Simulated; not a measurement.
# La2O2S, PBE: a self-consistent calculation at fixed positions

Program: an electronic-structure code (development build), plane waves with its own PAW datasets. The cell is a known structure type with other elements put in, then strained and with its atoms displaced. It was generated, and needn't be a real material.

## Input

Lengths are in Å, energies in eV and positions fractional. Keys for the starting density, mixing and convergence are left out.

```yaml
crystal:
  lattice:
    - [1.992175, 3.461627, 0.007489]
    - [-2.003078, 3.467922, 0.002662]
    - [0.00845, 0.010259, 7.004143]
  atoms:
    - { symbol: La, position: [0.326424, 0.332418, 0.286257] }
    - { symbol: La, position: [0.661018, 0.664634, 0.710608] }
    - { symbol: O, position: [0.339238, 0.342192, 0.616785] }
    - { symbol: O, position: [0.664034, 0.672411, 0.382392] }
    - { symbol: S, position: [0.004543, 0.983307, 0.999668] }
kpoints:
  mp_grid: { grid: [5, 5, 3], shift: [0.0, 0.0, 0.5] }
magnetization:
  spin_polarized: false
scf:
  occupations: { method: fermi_dirac }
  lower_state_search: "off"
hamiltonian:
  pseudopotentials: { kind: paw }
  xc: pbe
basis:
  ecutwfc: 420
```

## Result

- Free energy: -14547.8148 eV per cell, -2909.5630 eV per atom (its zero depends on the PAW datasets)
- Energy extrapolated to zero smearing: -14547.8148 eV per cell
- Valence electrons: 40
- k-points at the start of the run: 38
- Spin: not polarised

Electrons near each atom are the smooth valence density's integral over a sphere (radii in Å: La 1.40, O 0.95, S 1.32). The spheres may overlap, only waves up to 11 Å⁻¹ are summed, and the values aren't ionic charges.

| Atom | Electrons |
|---|---|
| La 1 | 8.30 |
| La 2 | 8.31 |
| O 3 | 5.71 |
| O 4 | 5.71 |
| S 5 | 5.38 |

Long-wave Fourier components of the smooth valence density, as the integral over the cell of the density times exp(-iG·r), in electrons:

| h k l | d, Å | Re | Im |
|---|---|---|---|
| 0 0 1 | 7.004 | -7.38 | -0.05 |
| 0 0 2 | 3.502 | -4.66 | -0.16 |
| 0 1 0 | 3.466 | -6.86 | 0.55 |
| 1 1 0 | 3.465 | -6.41 | 0.28 |
| 1 0 0 | 3.456 | -6.90 | -0.24 |
| 1 1 1 | 3.109 | 8.86 | 0.83 |
| 0 1 -1 | 3.107 | 9.28 | 0.38 |
| 0 1 1 | 3.106 | 5.64 | -0.20 |
| 1 0 1 | 3.104 | 5.67 | -0.46 |
| 1 1 -1 | 3.102 | 5.49 | -0.55 |
| 1 0 -1 | 3.095 | 9.40 | 0.18 |
| 1 1 2 | 2.467 | 8.45 | -0.18 |
| 1 0 2 | 2.464 | -0.71 | 0.26 |
| 0 1 -2 | 2.464 | 8.25 | -0.15 |

This state isn't known to be the ground state.
